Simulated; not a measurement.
# ScSb, a composed functional: a self-consistent calculation at fixed positions

Program: an electronic-structure code (development build), plane waves with its own PAW datasets. The cell is a known structure type with other elements put in, at an estimated volume. It was generated, and needn't be a real material.

## Input

Lengths are in Å, energies in eV and positions fractional. Keys for the starting density, mixing and convergence are left out.

```yaml
crystal:
  lattice:
    - [0.0, 3.002105, 3.002105]
    - [3.002105, 0.0, 3.002105]
    - [3.002105, 3.002105, 0.0]
  atoms:
    - { symbol: Sc, position: [0.0, 0.0, 0.0] }
    - { symbol: Sb, position: [0.5, 0.5, 0.5] }
kpoints:
  mp_grid: { grid: [5, 5, 5], shift: [0.0, 0.0, 0.0] }
magnetization:
  spin_polarized: false
scf:
  occupations: { method: fermi_dirac, width: 0.0206 }
  lower_state_search: "off"
hamiltonian:
  pseudopotentials: { kind: paw }
  xc: { exchange: r2scan, correlation: pbe }
basis:
  ecutwfc: 500
```

## Result

- Free energy: -8641.5507 eV per cell, -4320.7753 eV per atom (its zero depends on the PAW datasets)
- Energy extrapolated to zero smearing: -8641.5500 eV per cell
- Valence electrons: 26
- k-points at the start of the run: 10
- Spin: not polarised

Electrons near each atom are the smooth valence density's integral over a sphere (radii in Å: Sc 1.40, Sb 1.40). The spheres may overlap, only waves up to 11 Å⁻¹ are summed, and the values aren't ionic charges.

| Atom | Electrons |
|---|---|
| Sc 1 | 9.31 |
| Sb 2 | 13.30 |

Long-wave Fourier components of the smooth valence density, as its integral over the cell times exp(-iG·r), in electrons:

| h k l | d, Å | Re | Im |
|---|---|---|---|
| 0 0 1 | 3.466 | -3.05 | 0.00 |
| 0 1 0 | 3.466 | -3.05 | 0.00 |
| 1 0 0 | 3.466 | -3.05 | 0.00 |
| 1 1 1 | 3.466 | -3.05 | 0.00 |
| 0 1 1 | 3.002 | 15.1 | 0.00 |
| 1 0 1 | 3.002 | 15.1 | 0.00 |
| 1 1 0 | 3.002 | 15.1 | 0.00 |
| 0 1 -1 | 2.123 | 10.6 | 0.00 |
| 1 0 -1 | 2.123 | 10.6 | 0.00 |
| 1 1 2 | 2.123 | 10.6 | 0.00 |
| 1 2 1 | 2.123 | 10.6 | 0.00 |
| 1 -1 0 | 2.123 | 10.6 | 0.00 |
| 2 1 1 | 2.123 | 10.6 | 0.00 |
| 0 1 2 | 1.810 | -1.55 | 0.00 |

This state isn't known to be the ground state.
